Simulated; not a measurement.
# Sr3Co2Br2O5Os, r2SCAN: a self-consistent calculation at fixed positions

Program: an electronic-structure code (development build), plane waves with its own PAW datasets. The cell is a crystal's, with a point defect. It was generated, and needn't be a real material.

## Input

Lengths are in Å, energies in eV and positions fractional. Keys for the starting density, mixing and convergence are left out.

```yaml
crystal:
  lattice:
    - [0.003886, 3.980671, -0.007851]
    - [3.991519, 0.003886, -0.000966]
    - [2.000618, 2.015966, -11.979157]
  atoms:
    - { symbol: Sr, position: [0.489514, 0.516752, 0.008964] }
    - { symbol: Sr, position: [0.341157, 0.386138, 0.296187] }
    - { symbol: Sr, position: [0.616524, 0.625535, 0.687886] }
    - { symbol: Co, position: [0.08445, 0.06946, 0.838788] }
    - { symbol: Co, position: [0.928579, 0.946416, 0.159262] }
    - { symbol: Br, position: [0.206083, 0.22199, 0.587145] }
    - { symbol: Br, position: [0.78209, 0.766737, 0.409137] }
    - { symbol: O, position: [0.01656, 0.033579, 0.989562] }
    - { symbol: O, position: [0.582835, 0.085821, 0.817841] }
    - { symbol: O, position: [0.066196, 0.55425, 0.829141] }
    - { symbol: O, position: [0.382561, 0.908009, 0.197249] }
    - { symbol: O, position: [0.904682, 0.440388, 0.172465] }
    - { symbol: Os, position: [0.210102, 0.73742, 0.547307] }
kpoints:
  mp_grid: { grid: [5, 5, 2], shift: [0.0, 0.0, 0.0] }
magnetization:
  spin_polarized: false
scf:
  occupations: { method: gaussian, width: 0.0582 }
  lower_state_search: "off"
hamiltonian:
  pseudopotentials: { kind: paw }
  xc: r2scan
basis:
  ecutwfc: 500
```

## Result

- Free energy: -40753.4928 eV per cell, -3134.8841 eV per atom (its zero depends on the PAW datasets)
- Energy extrapolated to zero smearing: -40753.4831 eV per cell
- Valence electrons: 124
- k-points at the start of the run: 26
- Spin: not polarised

Electrons near each atom are the smooth valence density's integral over a sphere (radii in Å: Sr 1.40, Co 1.39, Br 1.40, O 0.95, Os 1.40). The spheres may overlap, only waves up to 11 Å⁻¹ are summed, and the values aren't ionic charges.

| Atom | Electrons |
|---|---|
| Sr 1 | 7.95 |
| Sr 2 | 8.29 |
| Sr 3 | 8.43 |
| Co 4 | 17.17 |
| Co 5 | 16.83 |
| Br 6 | 7.56 |
| Br 7 | 6.30 |
| O 8 | 5.67 |
| O 9 | 5.65 |
| O 10 | 5.64 |
| O 11 | 5.71 |
| O 12 | 5.70 |
| Os 13 | 16.03 |

Long-wave Fourier components of the smooth valence density, as its integral over the cell times exp(-iG·r), in electrons:

| h k l | d, Å | Re | Im |
|---|---|---|---|
| 0 0 1 | 11.975 | 10.9 | 3.82 |
| 0 0 2 | 5.987 | -10.4 | -8.27 |
| 0 0 3 | 3.992 | -32.3 | 11.6 |
| 0 1 1 | 3.938 | 18.2 | -12.4 |
| 0 1 0 | 3.937 | 15.0 | 10.3 |
| 1 0 1 | 3.929 | 20.3 | 9.53 |
| 1 0 0 | 3.924 | 21.3 | -14.1 |
| 0 1 2 | 3.571 | 8.32 | 10.8 |
| 0 1 -1 | 3.569 | 10.1 | -12.5 |
| 1 0 2 | 3.568 | 3.20 | -7.64 |
| 1 0 -1 | 3.557 | 3.30 | 8.70 |
| 1 0 3 | 3.067 | -9.99 | 7.95 |
| 0 1 3 | 3.067 | -25.8 | -3.30 |
| 0 1 -2 | 3.066 | -19.5 | 6.01 |

This state isn't known to be the ground state.
